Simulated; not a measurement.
# Pr2Lu2Se6, r2SCAN +U: a self-consistent calculation at fixed positions

Program: an electronic-structure code (development build), plane waves with its own PAW datasets. The cell is strained, with displaced atoms. It was generated, and needn't be a real material.

## Input

Lengths are in Å, energies in eV and positions fractional. Keys for the starting density, mixing and convergence are left out.

```yaml
crystal:
  lattice:
    - [4.120659, 0.000574, 0.000674]
    - [2.059397, -6.690419, 0.003608]
    - [-0.00166, 0.004966, -10.164233]
  atoms:
    - { symbol: Pr, position: [0.712455, 0.501992, 0.787143], spin: 2.0 }
    - { symbol: Pr, position: [0.264044, 0.45864, 0.233804], spin: -2.0 }
    - { symbol: Lu, position: [0.981893, 0.98626, 0.994928], spin: 0.0 }
    - { symbol: Lu, position: [0.005919, 0.95514, 0.508652], spin: 0.0 }
    - { symbol: Se, position: [0.348474, 0.275311, 0.937204], spin: 0.0 }
    - { symbol: Se, position: [0.721156, 0.649431, 0.409808], spin: 0.0 }
    - { symbol: Se, position: [0.690589, 0.733241, 0.047228], spin: 0.0 }
    - { symbol: Se, position: [0.371511, 0.278411, 0.568574], spin: 0.0 }
    - { symbol: Se, position: [0.071544, 0.822738, 0.767572], spin: 0.0 }
    - { symbol: Se, position: [0.836833, 0.216628, 0.250882], spin: 0.0 }
kpoints:
  mp_grid: { grid: [5, 3, 2], shift: [0.5, 0.5, 0.5] }
magnetization:
  spin_polarized: true
scf:
  occupations: { method: gaussian, width: 0.2646 }
hamiltonian:
  pseudopotentials: { kind: paw }
  xc: r2scan
  hubbard:
    projectors: all-electron-ortho-atomic
    sites: [{ species: Pr, l: f, u_eff: 5.2 }]
basis:
  ecutwfc: 500
```

## Result

- Free energy: -76271.4724 eV per cell, -7627.1472 eV per atom (its zero depends on the PAW datasets)
- Energy extrapolated to zero smearing: -76271.4724 eV per cell
- Valence electrons: 172
- k-points at the start of the run: 15
- Spin: collinear
- Total spin moment of the cell: about 0.0 μB

Electrons near each atom are the smooth valence density's integral over a sphere (radii in Å: Pr 1.40, Lu 1.40, Se 1.40). The spheres may overlap, only waves up to 11 Å⁻¹ are summed, and the values aren't ionic charges. The spin moments are the program's own, from other spheres that don't overlap.

| Atom | Electrons | Spin moment, μB |
|---|---|---|
| Pr 1 | 10.23 | 2.00 |
| Pr 2 | 10.45 | -1.94 |
| Lu 3 | 22.92 | 0.00 |
| Lu 4 | 22.60 | 0.00 |
| Se 5 | 15.17 | -0.01 |
| Se 6 | 15.07 | 0.01 |
| Se 7 | 15.25 | 0.00 |
| Se 8 | 14.99 | -0.01 |
| Se 9 | 15.27 | -0.01 |
| Se 10 | 15.34 | 0.01 |

Long-wave Fourier components of the smooth valence density, as its integral over the cell times exp(-iG·r), in electrons:

| h k l | d, Å | Re | Im |
|---|---|---|---|
| 0 0 1 | 10.164 | 7.49 | 1.24 |
| 0 1 0 | 6.691 | 18.0 | 1.91 |
| 0 1 -1 | 5.591 | 12.3 | -7.35 |
| 0 1 1 | 5.586 | -3.77 | 8.86 |
| 0 0 2 | 5.082 | 33.9 | 8.64 |
| 0 1 -2 | 4.049 | 42.4 | 15.5 |
| 0 1 2 | 4.045 | 31.7 | 0.80 |
| 1 0 0 | 3.938 | 31.3 | 11.5 |
| 1 1 0 | 3.938 | 23.7 | 16.6 |
| 1 1 -1 | 3.673 | 9.01 | -3.46 |
| 1 0 -1 | 3.672 | -20.2 | 1.17 |
| 1 0 1 | 3.672 | 19.1 | 4.14 |
| 1 1 1 | 3.671 | -15.6 | 3.94 |
| 0 0 3 | 3.388 | 0.60 | 8.12 |

This state isn't known to be the ground state. An open f shell has many self-consistent states, and a run often ends in a higher one.
